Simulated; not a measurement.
# NbPd3, PBE with spin-orbit coupling: a self-consistent calculation at fixed positions

Program: an electronic-structure code (development build), plane waves with its own PAW datasets. The cell matches entry 1538101 of the Crystallography Open Database, at 1.010 times its volume per atom.

## Input

Lengths are in Å, energies in eV and positions fractional. Keys for the starting density, mixing and convergence are left out.

```yaml
crystal:
  lattice:
    - [-1.95396661, 1.95396661, 3.96963743]
    - [1.95396661, -1.95396661, 3.96963743]
    - [1.95396661, 1.95396661, -3.96963743]
  atoms:
    - { symbol: Nb, position: [0.0, 0.0, 0.0], spin: 1, spin_axis: [0.40398, 0.40398, -0.82073] }
    - { symbol: Pd, position: [0.75, 0.25, 0.5], spin: 1, spin_axis: [0.40398, 0.40398, -0.82073] }
    - { symbol: Pd, position: [0.25, 0.75, 0.5], spin: 1, spin_axis: [0.40398, 0.40398, -0.82073] }
    - { symbol: Pd, position: [0.5, 0.5, 0.0], spin: 1, spin_axis: [0.40398, 0.40398, -0.82073] }
kpoints:
  mp_grid: { grid: [5, 5, 6], shift: [0.0, 0.0, 0.5] }
magnetization:
  noncollinear: true
  spin_orbit: true
scf:
  occupations: { method: fermi_dirac, width: 0.0701 }
hamiltonian:
  pseudopotentials: { kind: paw_fr }
  xc: pbe
basis:
  ecutwfc: 420
```

## Result

- Free energy: -25479.7486 eV per cell, -6369.9371 eV per atom (its zero depends on the PAW datasets)
- Energy extrapolated to zero smearing: -25479.7310 eV per cell
- Valence electrons: 67
- k-points at the start of the run: 45
- Spin: spinor wavefunctions, with every site's spin moment under 0.01 μB

Electrons near each atom are the smooth valence density's integral over a sphere (radii in Å: Nb 1.40, Pd 1.40). The spheres may overlap, only waves up to 11 Å⁻¹ are summed, and the values aren't ionic charges.

| Atom | Electrons |
|---|---|
| Nb 1 | 11.28 |
| Pd 2 | 17.50 |
| Pd 3 | 17.50 |
| Pd 4 | 17.52 |

Long-wave Fourier components of the smooth valence density, as its integral over the cell times exp(-iG·r), in electrons:

| h k l | d, Å | Re | Im |
|---|---|---|---|
| 1 1 -1 | 3.970 | -5.24 | 0.00 |
| 0 1 0 | 3.506 | -5.14 | 0.00 |
| 0 1 -1 | 3.506 | -5.14 | 0.00 |
| 1 0 0 | 3.506 | -5.14 | 0.00 |
| 1 0 -1 | 3.506 | -5.14 | 0.00 |
| 0 0 1 | 2.763 | -4.75 | 0.00 |
| 1 -1 0 | 2.763 | -4.75 | 0.00 |
| 0 2 -1 | 2.268 | 30.8 | 0.00 |
| 1 1 0 | 2.268 | 30.8 | 0.00 |
| 1 1 -2 | 2.268 | 30.8 | 0.00 |
| 2 0 -1 | 2.268 | 30.8 | 0.00 |
| 1 2 -2 | 2.191 | -4.06 | 0.00 |
| 1 2 -1 | 2.191 | -4.06 | 0.00 |
| 2 1 -2 | 2.191 | -4.06 | 0.00 |

This state isn't known to be the ground state.
